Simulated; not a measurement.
# Cu4As4S4, a composed functional: a self-consistent calculation at fixed positions

Program: an electronic-structure code (development build), plane waves with its own PAW datasets. The cell matches entry 2217766 of the Crystallography Open Database, at 1.024 times its volume per atom.

## Input

Lengths are in Å, energies in eV and positions fractional. Keys for the starting density, mixing and convergence are left out.

```yaml
crystal:
  lattice:
    - [11.43801319, 0.0, 0.0]
    - [0.0, 3.78340486, 0.0]
    - [0.0, 0.0, 5.49673798]
  atoms:
    - { symbol: Cu, position: [0.17454, 0.25, 0.06264] }
    - { symbol: Cu, position: [0.32546, 0.75, 0.56264] }
    - { symbol: Cu, position: [0.67454, 0.25, 0.43736] }
    - { symbol: Cu, position: [0.82546, 0.75, 0.93736] }
    - { symbol: As, position: [0.01373, 0.25, 0.35177] }
    - { symbol: As, position: [0.48627, 0.75, 0.85177] }
    - { symbol: As, position: [0.51373, 0.25, 0.14823] }
    - { symbol: As, position: [0.98627, 0.75, 0.64823] }
    - { symbol: S, position: [0.16576, 0.75, 0.8196] }
    - { symbol: S, position: [0.33424, 0.25, 0.3196] }
    - { symbol: S, position: [0.66576, 0.75, 0.6804] }
    - { symbol: S, position: [0.83424, 0.25, 0.1804] }
kpoints:
  mp_grid: { grid: [2, 5, 4], shift: [0.5, 0.5, 0.0] }
magnetization:
  spin_polarized: false
scf:
  occupations: { method: fermi_dirac, width: 0.091 }
  lower_state_search: "off"
hamiltonian:
  pseudopotentials: { kind: paw }
  xc: { exchange: { slater: 0.31, b88: 0.69 }, correlation: lda }
basis:
  ecutwfc: 420
```

## Result

- Free energy: -49606.0536 eV per cell, -4133.8378 eV per atom (its zero depends on the PAW datasets)
- Energy extrapolated to zero smearing: -49606.0511 eV per cell
- Valence electrons: 160
- k-points at the start of the run: 9
- Spin: not polarised

Electrons near each atom are the smooth valence density's integral over a sphere (radii in Å: Cu 1.40, As 1.40, S 1.32). The spheres may overlap, only waves up to 11 Å⁻¹ are summed, and the values aren't ionic charges.

| Atom | Electrons |
|---|---|
| Cu 1 | 18.75 |
| Cu 2 | 18.75 |
| Cu 3 | 18.75 |
| Cu 4 | 18.75 |
| As 5 | 14.18 |
| As 6 | 14.18 |
| As 7 | 14.18 |
| As 8 | 14.18 |
| S 9 | 5.49 |
| S 10 | 5.49 |
| S 11 | 5.49 |
| S 12 | 5.49 |

Long-wave Fourier components of the smooth valence density, as its integral over the cell times exp(-iG·r), in electrons:

| h k l | d, Å | Re | Im |
|---|---|---|---|
| 2 0 0 | 5.719 | 1.53 | 0.00 |
| 1 0 1 | 4.954 | 2.60 | 0.00 |
| 1 0 -1 | 4.954 | 2.60 | 0.00 |
| 2 0 1 | 3.963 | -14.8 | 0.00 |
| 2 0 -1 | 3.963 | 14.8 | 0.00 |
| 2 1 0 | 3.155 | -45.7 | 0.00 |
| 2 -1 0 | 3.155 | 45.7 | 0.00 |
| 3 0 1 | 3.133 | -83.0 | 0.00 |
| 3 0 -1 | 3.133 | -83.0 | 0.00 |
| 0 1 1 | 3.116 | -65.8 | 0.00 |
| 0 1 -1 | 3.116 | 65.8 | 0.00 |
| 1 1 1 | 3.007 | -42.1 | 0.00 |
| 1 1 -1 | 3.007 | -42.1 | 0.00 |
| 1 -1 1 | 3.007 | 42.1 | 0.00 |

This state isn't known to be the ground state.
